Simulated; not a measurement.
# V2Zr2Ir2, PBE: a self-consistent calculation at fixed positions

Program: an electronic-structure code (development build), plane waves with its own PAW datasets. The cell is a known structure type with other elements put in, at an estimated volume. It was generated, and needn't be a real material.

## Input

Lengths are in Å, energies in eV and positions fractional. Keys for the starting density, mixing and convergence are left out.

```yaml
crystal:
  lattice:
    - [3.706171, 0.0, 0.0]
    - [0.0, 3.706171, 0.0]
    - [0.0, 0.0, 7.233803]
  atoms:
    - { symbol: V, position: [0.0, 0.0, 0.0] }
    - { symbol: V, position: [0.5, 0.5, 0.0] }
    - { symbol: Zr, position: [0.5, 0.0, 0.64] }
    - { symbol: Zr, position: [0.0, 0.5, 0.36] }
    - { symbol: Ir, position: [0.5, 0.0, 0.255] }
    - { symbol: Ir, position: [0.0, 0.5, 0.745] }
kpoints:
  mp_grid: { grid: [5, 5, 3], shift: [0.0, 0.0, 0.5] }
magnetization:
  spin_polarized: false
scf:
  occupations: { method: fermi_dirac, width: 0.0104 }
  lower_state_search: "off"
hamiltonian:
  pseudopotentials: { kind: paw }
  xc: pbe
basis:
  ecutwfc: 420
```

## Result

- Free energy: -38065.5120 eV per cell, -6344.2520 eV per atom (its zero depends on the PAW datasets)
- Energy extrapolated to zero smearing: -38065.5099 eV per cell
- Valence electrons: 84
- k-points at the start of the run: 12
- Spin: not polarised

Electrons near each atom are the smooth valence density's integral over a sphere (radii in Å: V 1.40, Zr 1.40, Ir 1.40). The spheres may overlap, only waves up to 11 Å⁻¹ are summed, and the values aren't ionic charges.

| Atom | Electrons |
|---|---|
| V 1 | 12.49 |
| V 2 | 12.49 |
| Zr 3 | 10.23 |
| Zr 4 | 10.23 |
| Ir 5 | 16.30 |
| Ir 6 | 16.30 |

Long-wave Fourier components of the smooth valence density, as its integral over the cell times exp(-iG·r), in electrons:

| h k l | d, Å | Re | Im |
|---|---|---|---|
| 0 0 1 | 7.234 | 9.55 | 0.00 |
| 0 0 2 | 3.617 | -7.12 | 0.00 |
| 0 1 1 | 3.299 | 0.00 | -11.6 |
| 0 1 -1 | 3.299 | 0.00 | 11.6 |
| 1 0 1 | 3.299 | 0.00 | 11.6 |
| 1 0 -1 | 3.299 | 0.00 | -11.6 |
| 1 1 0 | 2.621 | -12.2 | 0.00 |
| 1 -1 0 | 2.621 | -12.2 | 0.00 |
| 0 1 2 | 2.588 | 0.00 | -8.51 |
| 0 1 -2 | 2.588 | 0.00 | 8.51 |
| 1 0 2 | 2.588 | 0.00 | 8.51 |
| 1 0 -2 | 2.588 | 0.00 | -8.51 |
| 1 1 1 | 2.464 | 20.4 | 0.00 |
| 1 1 -1 | 2.464 | 20.4 | 0.00 |

This state isn't known to be the ground state.
